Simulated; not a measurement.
# ThGe, a composed functional: a self-consistent calculation at fixed positions

Program: an electronic-structure code (development build), plane waves with its own PAW datasets. The cell is strained, with displaced atoms. It was generated, and needn't be a real material.

## Input

Lengths are in Å, energies in eV and positions fractional. Keys for the starting density, mixing and convergence are left out.

```yaml
crystal:
  lattice:
    - [0.066158, 3.07078, 2.933558]
    - [3.074917, 0.001012, 2.998704]
    - [3.108866, 3.169877, -0.032938]
  atoms:
    - { symbol: Th, position: [0.980046, 0.987439, 0.979532] }
    - { symbol: Ge, position: [0.520781, 0.465024, 0.501229] }
kpoints:
  mp_grid: { grid: [4, 3, 3], shift: [0, 0, 0] }
magnetization:
  spin_polarized: false
scf:
  occupations: { method: gaussian, width: 0.1177 }
hamiltonian:
  pseudopotentials: { kind: paw }
  xc: { exchange: pbesol, correlation: pbesol, exx: { coeff: 0.075 } }
basis:
  ecutwfc: 420
```

## Result

The hybrid ran on the mesh above. Its free energy and density were then corrected to a 5×5×5 mesh, by adding the change that a PBEsol run showed between the two meshes.

- Free energy: -17329.1323 eV per cell, -8664.5661 eV per atom (its zero depends on the PAW datasets)
- Valence electrons: 26
- k-points at the start of the run: 19
- Spin: not polarised

Electrons near each atom are the smooth valence density's integral over a sphere (radii in Å: Th 1.40, Ge 1.40). The spheres may overlap, only waves up to 11 Å⁻¹ are summed, and the values aren't ionic charges.

| Atom | Electrons |
|---|---|
| Th 1 | 8.45 |
| Ge 2 | 13.14 |

Long-wave Fourier components of the smooth valence density, as its integral over the cell times exp(-iG·r), in electrons:

| h k l | d, Å | Re | Im |
|---|---|---|---|
| 0 0 1 | 3.586 | -5.61 | 0.76 |
| 0 1 0 | 3.537 | -5.36 | -1.94 |
| 1 1 1 | 3.535 | -5.86 | 0.81 |
| 1 0 0 | 3.436 | -5.62 | 2.00 |
| 1 0 1 | 3.117 | 13.7 | -0.40 |
| 0 1 1 | 3.058 | 13.4 | 2.87 |
| 1 1 0 | 2.981 | 13.2 | 1.59 |
| 1 1 2 | 2.219 | 9.33 | 1.33 |
| 0 1 -1 | 2.190 | 9.14 | 1.66 |
| 1 -1 0 | 2.148 | 8.68 | -2.55 |
| 1 2 1 | 2.147 | 8.64 | 2.85 |
| 1 0 -1 | 2.122 | 8.93 | -0.93 |
| 2 1 1 | 2.120 | 8.82 | 0.26 |
| 1 0 2 | 1.901 | -6.07 | 1.32 |

This state isn't known to be the ground state.
